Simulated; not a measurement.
# Li3BrO, RPBE: a self-consistent calculation at fixed positions

Program: an electronic-structure code (development build), plane waves with its own PAW datasets. The cell is strained, with displaced atoms. It was generated, and needn't be a real material.

## Input

Lengths are in Å, energies in eV and positions fractional. Keys for the starting density, mixing and convergence are left out.

```yaml
crystal:
  lattice:
    - [4.06962, -0.049805, -0.041913]
    - [-0.049805, 4.12999, 0.063674]
    - [-0.041913, 0.063674, 4.18989]
  atoms:
    - { symbol: Li, position: [0.527695, 0.023333, 0.028982] }
    - { symbol: Li, position: [0.014386, 0.449779, 0.015529] }
    - { symbol: Li, position: [0.026644, 0.992402, 0.504258] }
    - { symbol: Br, position: [0.487194, 0.499897, 0.499901] }
    - { symbol: O, position: [0.993198, 0.95712, 0.019349] }
kpoints:
  mp_grid: { grid: [5, 4, 4], shift: [0.5, 0.5, 0.0] }
magnetization:
  spin_polarized: false
scf:
  occupations: { method: fermi_dirac }
  lower_state_search: "off"
hamiltonian:
  pseudopotentials: { kind: paw }
  xc: rpbe
basis:
  ecutwfc: 420
```

## Result

- Free energy: -3980.5545 eV per cell, -796.1109 eV per atom (its zero depends on the PAW datasets)
- Energy extrapolated to zero smearing: -3980.5545 eV per cell
- Valence electrons: 22
- k-points at the start of the run: 40
- Spin: not polarised

Electrons near each atom are the smooth valence density's integral over a sphere (radii in Å: Li 1.40, Br 1.40, O 0.95). The spheres may overlap, only waves up to 11 Å⁻¹ are summed, and the values aren't ionic charges.

| Atom | Electrons |
|---|---|
| Li 1 | 2.99 |
| Li 2 | 2.90 |
| Li 3 | 2.84 |
| Br 4 | 6.15 |
| O 5 | 5.63 |

Long-wave Fourier components of the smooth valence density, as its integral over the cell times exp(-iG·r), in electrons:

| h k l | d, Å | Re | Im |
|---|---|---|---|
| 0 0 1 | 4.188 | 3.07 | -1.22 |
| 0 1 0 | 4.128 | 3.06 | 0.56 |
| 1 0 0 | 4.068 | 3.20 | -0.31 |
| 0 1 1 | 2.985 | 5.59 | -0.35 |
| 1 0 -1 | 2.947 | 5.53 | 1.24 |
| 1 -1 0 | 2.933 | 5.52 | -0.41 |
| 0 1 -1 | 2.896 | 5.25 | 0.93 |
| 1 0 1 | 2.890 | 5.50 | 0.52 |
| 1 1 0 | 2.864 | 5.22 | 1.55 |
| 1 -1 -1 | 2.443 | -2.79 | 0.05 |
| 1 1 1 | 2.372 | -2.63 | 1.39 |
| 1 -1 1 | 2.363 | -2.72 | 0.15 |
| 1 1 -1 | 2.356 | -3.01 | 1.28 |
| 0 0 2 | 2.094 | 8.49 | -1.70 |

This state isn't known to be the ground state.
